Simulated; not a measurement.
# Se8Ga2Cu6, PBE: a self-consistent calculation at fixed positions

Program: an electronic-structure code (development build), plane waves with its own PAW datasets. The cell is a known structure type with other elements put in, then strained and with its atoms displaced. It was generated, and needn't be a real material.

## Input

Lengths are in Å, energies in eV and positions fractional. Keys for the starting density, mixing and convergence are left out.

```yaml
crystal:
  lattice:
    - [7.874395, 0.031598, -0.01375]
    - [0.027367, 6.661229, -0.195385]
    - [-0.01141, -0.187195, 6.309077]
  atoms:
    - { symbol: Se, position: [0.482473, 0.665595, 0.669022] }
    - { symbol: Se, position: [0.968245, 0.300164, 0.146749] }
    - { symbol: Ga, position: [0.492227, 0.717477, 0.971844] }
    - { symbol: Ga, position: [0.986267, 0.341559, 0.465639] }
    - { symbol: Se, position: [0.483059, 0.364214, 0.083181] }
    - { symbol: Se, position: [0.996652, 0.65781, 0.583697] }
    - { symbol: Cu, position: [0.240064, 0.186358, 0.024289] }
    - { symbol: Cu, position: [0.22011, 0.835439, 0.490179] }
    - { symbol: Cu, position: [0.710441, 0.175242, 0.978167] }
    - { symbol: Cu, position: [0.761055, 0.803281, 0.494026] }
    - { symbol: Se, position: [0.247617, 0.175656, 0.611283] }
    - { symbol: Se, position: [0.241051, 0.857443, 0.119354] }
    - { symbol: Se, position: [0.76935, 0.192717, 0.621987] }
    - { symbol: Se, position: [0.734334, 0.867138, 0.093481] }
    - { symbol: Cu, position: [0.502239, 0.32285, 0.477693] }
    - { symbol: Cu, position: [0.008246, 0.647191, 0.011716] }
kpoints:
  mp_grid: { grid: [3, 3, 3], shift: [0.5, 0.0, 0.5] }
magnetization:
  spin_polarized: false
scf:
  occupations: { method: fermi_dirac }
  lower_state_search: "off"
hamiltonian:
  pseudopotentials: { kind: paw }
  xc: pbe
basis:
  ecutwfc: 420
```

## Result

- Free energy: -91069.1014 eV per cell, -5691.8188 eV per atom (its zero depends on the PAW datasets)
- Energy extrapolated to zero smearing: -91068.9187 eV per cell
- Valence electrons: 268
- k-points at the start of the run: 14
- Spin: not polarised

Electrons near each atom are the smooth valence density's integral over a sphere (radii in Å: Se 1.40, Ga 1.40, Cu 1.40). The spheres may overlap, only waves up to 11 Å⁻¹ are summed, and the values aren't ionic charges.

| Atom | Electrons |
|---|---|
| Se 1 | 15.53 |
| Se 2 | 15.48 |
| Ga 3 | 13.03 |
| Ga 4 | 12.96 |
| Se 5 | 15.20 |
| Se 6 | 15.43 |
| Cu 7 | 18.71 |
| Cu 8 | 18.71 |
| Cu 9 | 18.95 |
| Cu 10 | 18.52 |
| Se 11 | 15.09 |
| Se 12 | 15.20 |
| Se 13 | 15.22 |
| Se 14 | 15.23 |
| Cu 15 | 18.45 |
| Cu 16 | 18.34 |

Long-wave Fourier components of the smooth valence density, as its integral over the cell times exp(-iG·r), in electrons:

| h k l | d, Å | Re | Im |
|---|---|---|---|
| 1 0 0 | 7.874 | 2.53 | -0.58 |
| 0 1 0 | 6.652 | 3.69 | -4.82 |
| 0 0 1 | 6.301 | 2.71 | -3.60 |
| 1 1 0 | 5.102 | 1.75 | 8.33 |
| 1 -1 0 | 5.062 | -4.75 | -12.6 |
| 1 0 -1 | 4.927 | -1.29 | 11.1 |
| 1 0 1 | 4.912 | -10.7 | -11.9 |
| 0 1 -1 | 4.715 | 11.6 | -6.88 |
| 0 1 1 | 4.446 | 0.15 | -13.7 |
| 1 1 -1 | 4.060 | -4.69 | -3.89 |
| 1 -1 1 | 4.031 | -12.5 | 13.3 |
| 2 0 0 | 3.937 | -9.53 | -3.09 |
| 1 1 1 | 3.876 | -5.03 | 6.36 |
| 1 -1 -1 | 3.866 | -0.34 | 13.3 |

This state isn't known to be the ground state.
